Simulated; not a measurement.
# O8Fe2Cr4, r2SCAN: a self-consistent calculation at fixed positions

Program: an electronic-structure code (development build), plane waves with its own PAW datasets. The cell is a known structure type with other elements put in, at an estimated volume. It was generated, and needn't be a real material.

## Input

Lengths are in Å, energies in eV and positions fractional. Keys for the starting density, mixing and convergence are left out.

```yaml
crystal:
  lattice:
    - [-3.00660767, 3.00660767, 3.8727488]
    - [3.00660767, -3.00660767, 3.8727488]
    - [3.00660767, 3.00660767, -3.8727488]
  atoms:
    - { symbol: O, position: [0.148, 0.4, 0.308] }
    - { symbol: O, position: [0.6, 0.908, 0.748] }
    - { symbol: O, position: [0.092, 0.84, 0.692] }
    - { symbol: O, position: [0.16, 0.852, 0.252] }
    - { symbol: O, position: [0.602, 0.41, 0.752] }
    - { symbol: O, position: [0.15, 0.398, 0.808] }
    - { symbol: O, position: [0.658, 0.85, 0.248] }
    - { symbol: O, position: [0.59, 0.342, 0.192] }
    - { symbol: Fe, position: [0.0, 0.0, 0.0] }
    - { symbol: Fe, position: [0.75, 0.25, 0.5] }
    - { symbol: Cr, position: [0.375, 0.65, 0.775] }
    - { symbol: Cr, position: [0.35, 0.125, 0.725] }
    - { symbol: Cr, position: [0.875, 0.6, 0.225] }
    - { symbol: Cr, position: [0.4, 0.625, 0.275] }
kpoints:
  mp_grid: { grid: [4, 4, 4], shift: [0.0, 0.0, 0.0] }
magnetization:
  spin_polarized: false
scf:
  occupations: { method: tetrahedron }
  lower_state_search: "off"
hamiltonian:
  pseudopotentials: { kind: paw }
  xc: r2scan
basis:
  ecutwfc: 500
```

## Result

- Free energy: -27047.4630 eV per cell, -1931.9616 eV per atom (its zero depends on the PAW datasets)
- Valence electrons: 136
- k-points at the start of the run: 13
- Spin: not polarised

Electrons near each atom are the smooth valence density's integral over a sphere (radii in Å: O 0.95, Fe 1.40, Cr 1.40). The spheres may overlap, only waves up to 11 Å⁻¹ are summed, and the values aren't ionic charges.

| Atom | Electrons |
|---|---|
| O 1 | 5.76 |
| O 2 | 5.76 |
| O 3 | 5.76 |
| O 4 | 5.76 |
| O 5 | 5.76 |
| O 6 | 5.76 |
| O 7 | 5.76 |
| O 8 | 5.76 |
| Fe 9 | 16.10 |
| Fe 10 | 16.10 |
| Cr 11 | 14.07 |
| Cr 12 | 14.07 |
| Cr 13 | 14.07 |
| Cr 14 | 14.07 |

Long-wave Fourier components of the smooth valence density, as the integral over the cell of the density times exp(-iG·r), in electrons:

| h k l | d, Å | Re | Im |
|---|---|---|---|
| 0 1 0 | 4.750 | -4.85 | 4.85 |
| 0 1 -1 | 4.750 | -4.85 | -4.85 |
| 1 0 0 | 4.750 | -4.85 | -4.85 |
| 1 0 -1 | 4.750 | -4.85 | 4.85 |
| 1 -1 1 | 3.007 | 22.0 | 0.00 |
| 1 -1 -1 | 3.007 | 22.0 | 0.00 |
| 0 2 -1 | 2.863 | 21.7 | -0.37 |
| 1 1 0 | 2.863 | 21.7 | 0.37 |
| 1 1 -2 | 2.863 | 21.7 | 0.37 |
| 2 0 -1 | 2.863 | 21.7 | -0.37 |
| 0 1 1 | 2.540 | 16.8 | 22.4 |
| 0 1 -2 | 2.540 | 22.4 | -16.8 |
| 1 0 1 | 2.540 | 22.4 | -16.8 |
| 1 0 -2 | 2.540 | 16.8 | 22.4 |

This state isn't known to be the ground state. Spin polarisation was switched off, and a magnetic state may lie much lower.
